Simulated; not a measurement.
# Cs3InF6, PBE0: a self-consistent calculation at fixed positions

Program: an electronic-structure code (development build), plane waves with its own PAW datasets. The cell is a known structure type with other elements put in, at an estimated volume. It was generated, and needn't be a real material.

## Input

Lengths are in Å, energies in eV and positions fractional. Keys for the starting density, mixing and convergence are left out.

```yaml
crystal:
  lattice:
    - [0.0, 4.741906, 4.741906]
    - [4.741906, 0.0, 4.741906]
    - [4.741906, 4.741906, 0.0]
  atoms:
    - { symbol: Cs, position: [0.25, 0.25, 0.25] }
    - { symbol: Cs, position: [0.75, 0.75, 0.75] }
    - { symbol: Cs, position: [0.0, 0.0, 0.0] }
    - { symbol: In, position: [0.5, 0.5, 0.5] }
    - { symbol: F, position: [0.3076, 0.6924, 0.3076] }
    - { symbol: F, position: [0.3076, 0.6924, 0.6924] }
    - { symbol: F, position: [0.6924, 0.3076, 0.6924] }
    - { symbol: F, position: [0.6924, 0.3076, 0.3076] }
    - { symbol: F, position: [0.3076, 0.3076, 0.6924] }
    - { symbol: F, position: [0.6924, 0.6924, 0.3076] }
kpoints:
  mp_grid: { grid: [2, 2, 2], shift: [0, 0, 0] }
magnetization:
  spin_polarized: false
scf:
  occupations: { method: fermi_dirac }
hamiltonian:
  pseudopotentials: { kind: paw }
  xc: pbe0
basis:
  ecutwfc: 420
```

## Result

The hybrid ran on the mesh above. Its free energy and density were then corrected to a 4×4×4 mesh, by adding the change that a PBE run showed between the two meshes.

- Free energy: -27480.7187 eV per cell, -2748.0719 eV per atom (its zero depends on the PAW datasets)
- Valence electrons: 82
- k-points at the start of the run: 3
- Spin: not polarised

Electrons near each atom are the smooth valence density's integral over a sphere (radii in Å: Cs 1.40, In 1.40, F 0.96). The spheres may overlap, only waves up to 11 Å⁻¹ are summed, and the values aren't ionic charges.

| Atom | Electrons |
|---|---|
| Cs 1 | 6.67 |
| Cs 2 | 6.67 |
| Cs 3 | 6.71 |
| In 4 | 14.01 |
| F 5 | 6.86 |
| F 6 | 6.86 |
| F 7 | 6.86 |
| F 8 | 6.86 |
| F 9 | 6.86 |
| F 10 | 6.86 |

Long-wave Fourier components of the smooth valence density, as its integral over the cell times exp(-iG·r), in electrons:

| h k l | d, Å | Re | Im |
|---|---|---|---|
| 0 0 1 | 5.476 | -18.5 | 0.00 |
| 0 1 0 | 5.476 | -18.5 | 0.00 |
| 1 0 0 | 5.476 | -18.5 | 0.00 |
| 1 1 1 | 5.476 | -18.5 | 0.00 |
| 0 1 1 | 4.742 | 20.8 | 0.00 |
| 1 0 1 | 4.742 | 20.8 | 0.00 |
| 1 1 0 | 4.742 | 20.8 | 0.00 |
| 0 1 -1 | 3.353 | 13.3 | 0.00 |
| 1 0 -1 | 3.353 | 13.3 | 0.00 |
| 1 1 2 | 3.353 | 13.3 | 0.00 |
| 1 -1 0 | 3.353 | 13.3 | 0.00 |
| 1 2 1 | 3.353 | 13.3 | 0.00 |
| 2 1 1 | 3.353 | 13.3 | 0.00 |
| 0 1 2 | 2.860 | -2.61 | 0.00 |

This state isn't known to be the ground state.
